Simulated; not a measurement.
# Ba2Pt2Ge6, PBE: a self-consistent calculation at fixed positions

Program: an electronic-structure code (development build), plane waves with its own PAW datasets. The cell is strained, with displaced atoms. It was generated, and needn't be a real material.

## Input

Lengths are in Å, energies in eV and positions fractional. Keys for the starting density, mixing and convergence are left out.

```yaml
crystal:
  lattice:
    - [-2.23028, 6.739524, 5.042571]
    - [4.560011, 0.036776, -0.00485]
    - [2.303832, 2.26504, -5.034565]
  atoms:
    - { symbol: Ba, position: [0.960395, 0.980126, 0.981557] }
    - { symbol: Ba, position: [0.49508, 0.025216, 0.476356] }
    - { symbol: Pt, position: [0.363788, 0.665829, 0.065263] }
    - { symbol: Pt, position: [0.802457, 0.723796, 0.476256] }
    - { symbol: Ge, position: [0.183066, 0.397865, 0.352666] }
    - { symbol: Ge, position: [0.728769, 0.393129, 0.887697] }
    - { symbol: Ge, position: [0.398709, 0.331348, 0.830957] }
    - { symbol: Ge, position: [0.831882, 0.248105, 0.339049] }
    - { symbol: Ge, position: [0.18246, 0.797976, 0.601098] }
    - { symbol: Ge, position: [0.619453, 0.787361, 0.117901] }
kpoints:
  mp_grid: { grid: [3, 4, 4], shift: [0.0, 0.0, 0.5] }
magnetization:
  spin_polarized: false
scf:
  occupations: { method: fermi_dirac }
  lower_state_search: "off"
hamiltonian:
  pseudopotentials: { kind: paw }
  xc: pbe
basis:
  ecutwfc: 420
```

## Result

- Free energy: -62716.9777 eV per cell, -6271.6978 eV per atom (its zero depends on the PAW datasets)
- Energy extrapolated to zero smearing: -62716.9261 eV per cell
- Valence electrons: 140
- k-points at the start of the run: 24
- Spin: not polarised

Electrons near each atom are the smooth valence density's integral over a sphere (radii in Å: Ba 1.40, Pt 1.40, Ge 1.40). The spheres may overlap, only waves up to 11 Å⁻¹ are summed, and the values aren't ionic charges.

| Atom | Electrons |
|---|---|
| Ba 1 | 7.47 |
| Ba 2 | 7.55 |
| Pt 3 | 17.39 |
| Pt 4 | 17.44 |
| Ge 5 | 13.00 |
| Ge 6 | 13.19 |
| Ge 7 | 12.91 |
| Ge 8 | 13.43 |
| Ge 9 | 12.91 |
| Ge 10 | 13.88 |

Long-wave Fourier components of the smooth valence density, as its integral over the cell times exp(-iG·r), in electrons:

| h k l | d, Å | Re | Im |
|---|---|---|---|
| 1 0 0 | 8.225 | -10.5 | 6.68 |
| 0 0 1 | 5.377 | -0.49 | -11.1 |
| 1 0 -1 | 5.034 | -31.3 | 3.66 |
| 1 -1 -1 | 4.157 | -29.1 | 9.91 |
| 0 1 0 | 4.150 | -15.6 | 12.1 |
| 2 0 0 | 4.112 | -30.0 | 14.2 |
| 1 0 1 | 4.107 | -15.5 | -5.18 |
| 0 1 1 | 4.013 | -3.12 | -2.01 |
| 1 -1 0 | 3.960 | 1.99 | 10.6 |
| 2 0 -1 | 3.679 | 16.9 | 3.48 |
| 1 1 0 | 3.494 | 7.59 | 0.60 |
| 2 -1 -1 | 3.466 | 6.12 | -12.1 |
| 1 1 1 | 3.230 | 10.8 | 4.02 |
| 2 -1 0 | 3.178 | 7.96 | -2.40 |

This state isn't known to be the ground state.
